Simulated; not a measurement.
# TmHg2O4I, a composed functional: a self-consistent calculation at fixed positions

Program: an electronic-structure code (development build), plane waves with its own PAW datasets. The cell is a slab in vacuum. It was generated, and needn't be a real material.

## Input

Lengths are in Å, energies in eV and positions fractional. Keys for the starting density, mixing and convergence are left out.

```yaml
crystal:
  lattice:
    - [3.725499, 0.0, 0.0]
    - [0.686111, -9.461315, 0.0]
    - [0.0, 0.0, 19.23208137]
  atoms:
    - { symbol: Tm, position: [0.006603, 0.98557, 0.55470308] }
    - { symbol: Hg, position: [0.480295, 0.713261, 0.44750501] }
    - { symbol: Hg, position: [0.546882, 0.258769, 0.44196984] }
    - { symbol: O, position: [0.532913, 0.829943, 0.55803016] }
    - { symbol: O, position: [0.018437, 0.839489, 0.46173042] }
    - { symbol: O, position: [0.489554, 0.141634, 0.55073628] }
    - { symbol: O, position: [0.991202, 0.14799, 0.44364834] }
    - { symbol: I, position: [0.016845, 0.499529, 0.55337469] }
kpoints:
  mp_grid: { grid: [5, 2, 1], shift: [0.5, 0.0, 0.0] }
magnetization:
  spin_polarized: false
scf:
  occupations: { method: methfessel_paxton, width: 0.0184 }
  lower_state_search: "off"
hamiltonian:
  pseudopotentials: { kind: paw }
  xc: { exchange: slater, correlation: lyp }
efield:
  axis: 3
  dipole_correction: true
basis:
  ecutwfc: 420
```

## Result

- Free energy: -48892.1844 eV per cell, -6111.5230 eV per atom (its zero depends on the PAW datasets)
- Energy extrapolated to zero smearing: -48892.1844 eV per cell
- Valence electrons: 104
- k-points at the start of the run: 6
- Spin: not polarised

Electrons near each atom are the smooth valence density's integral over a sphere (radii in Å: Tm 1.40, Hg 1.40, O 0.95, I 1.40). The spheres may overlap, only waves up to 11 Å⁻¹ are summed, and the values aren't ionic charges.

| Atom | Electrons |
|---|---|
| Tm 1 | 20.79 |
| Hg 2 | 18.47 |
| Hg 3 | 18.65 |
| O 4 | 5.37 |
| O 5 | 5.45 |
| O 6 | 5.39 |
| O 7 | 5.48 |
| I 8 | 14.87 |

Long-wave Fourier components of the smooth valence density, as its integral over the cell times exp(-iG·r), in electrons:

| h k l | d, Å | Re | Im |
|---|---|---|---|
| 0 0 1 | 19.232 | -96.9 | 0.24 |
| 0 0 2 | 9.616 | 77.3 | -0.48 |
| 0 1 0 | 9.461 | 13.5 | 2.28 |
| 0 1 1 | 8.490 | -15.0 | 1.38 |
| 0 1 -1 | 8.490 | -10.5 | -6.26 |
| 0 1 2 | 6.744 | 14.4 | -4.26 |
| 0 1 -2 | 6.744 | 6.67 | 9.94 |
| 0 0 3 | 6.411 | -49.4 | 0.72 |
| 0 1 3 | 5.307 | -11.4 | 6.07 |
| 0 1 -3 | 5.307 | -2.79 | -12.7 |
| 0 0 4 | 4.808 | 18.8 | -0.95 |
| 0 2 0 | 4.731 | -6.42 | -2.94 |
| 0 2 1 | 4.594 | 2.48 | 23.1 |
| 0 2 -1 | 4.594 | 9.31 | -17.7 |

This state isn't known to be the ground state.
